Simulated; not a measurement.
# Ca2Al4BF6N2, r2SCAN: a self-consistent calculation at fixed positions

Program: an electronic-structure code (development build), plane waves with its own PAW datasets. The cell is a stack of two films. It was generated, and needn't be a real material.

## Input

Lengths are in Å, energies in eV and positions fractional. Keys for the starting density, mixing and convergence are left out.

```yaml
crystal:
  lattice:
    - [5.634922, -0.030461, -0.032656]
    - [-2.791079, -4.913667, -0.006936]
    - [-0.057389, 0.047209, 10.249021]
  atoms:
    - { symbol: Ca, position: [0.488396, 0.458731, 0.192691] }
    - { symbol: Ca, position: [0.151739, 0.758218, 0.091078] }
    - { symbol: Al, position: [0.983805, 0.43935, 0.387468] }
    - { symbol: Al, position: [0.511103, 0.944735, 0.388577] }
    - { symbol: Al, position: [0.995383, 0.946171, 0.391071] }
    - { symbol: Al, position: [0.814235, 0.106554, 0.145416] }
    - { symbol: B, position: [0.917168, 0.377686, 0.730673] }
    - { symbol: F, position: [0.792366, 0.510082, 0.810178] }
    - { symbol: F, position: [0.203638, 0.560172, 0.831806] }
    - { symbol: F, position: [0.800293, 0.109083, 0.813316] }
    - { symbol: F, position: [0.065693, 0.241988, 0.621024] }
    - { symbol: F, position: [0.039833, 0.651672, 0.651228] }
    - { symbol: F, position: [0.615296, 0.237612, 0.628241] }
    - { symbol: "N", position: [0.600095, 0.713531, 0.83938] }
    - { symbol: "N", position: [0.26825, 0.032837, 0.623351] }
kpoints:
  mp_grid: { grid: [4, 4, 2], shift: [0.5, 0.5, 0.5] }
magnetization:
  spin_polarized: false
scf:
  occupations: { method: methfessel_paxton, width: 0.0801 }
  lower_state_search: "off"
hamiltonian:
  pseudopotentials: { kind: paw }
  xc: r2scan
total_charge: -1
basis:
  ecutwfc: 500
```

## Result

- Free energy: -11569.5020 eV per cell, -771.3001 eV per atom (its zero depends on the PAW datasets)
- Energy extrapolated to zero smearing: -11569.5025 eV per cell
- Valence electrons: 88
- k-points at the start of the run: 16
- Spin: not polarised

Electrons near each atom are the smooth valence density's integral over a sphere (radii in Å: Ca 1.40, Al 1.40, B 1.15, F 0.96, N 1.02). The spheres may overlap, only waves up to 11 Å⁻¹ are summed, and the values aren't ionic charges.

| Atom | Electrons |
|---|---|
| Ca 1 | 8.43 |
| Ca 2 | 8.37 |
| Al 3 | 1.82 |
| Al 4 | 1.86 |
| Al 5 | 1.84 |
| Al 6 | 1.90 |
| B 7 | 3.71 |
| F 8 | 6.80 |
| F 9 | 6.68 |
| F 10 | 6.73 |
| F 11 | 6.67 |
| F 12 | 6.76 |
| F 13 | 6.68 |
| N 14 | 4.10 |
| N 15 | 4.21 |

Long-wave Fourier components of the smooth valence density, as its integral over the cell times exp(-iG·r), in electrons:

| h k l | d, Å | Re | Im |
|---|---|---|---|
| 0 0 1 | 10.248 | 0.29 | 23.4 |
| 0 0 2 | 5.124 | -21.0 | -14.1 |
| 0 1 0 | 4.928 | -12.6 | -1.87 |
| 1 0 0 | 4.914 | 9.55 | 0.64 |
| 1 -1 0 | 4.869 | -12.7 | -2.86 |
| 0 1 -1 | 4.458 | -13.4 | 16.4 |
| 1 0 -1 | 4.456 | 4.94 | -10.9 |
| 0 1 1 | 4.426 | -1.21 | 9.36 |
| 1 -1 -1 | 4.407 | 4.06 | 17.3 |
| 1 0 1 | 4.406 | -11.8 | 13.0 |
| 1 -1 1 | 4.389 | -2.98 | -8.68 |
| 1 0 -2 | 3.573 | 14.3 | -4.60 |
| 0 1 -2 | 3.569 | 17.7 | 6.12 |
| 1 -1 -2 | 3.539 | 15.0 | -5.24 |

This state isn't known to be the ground state.
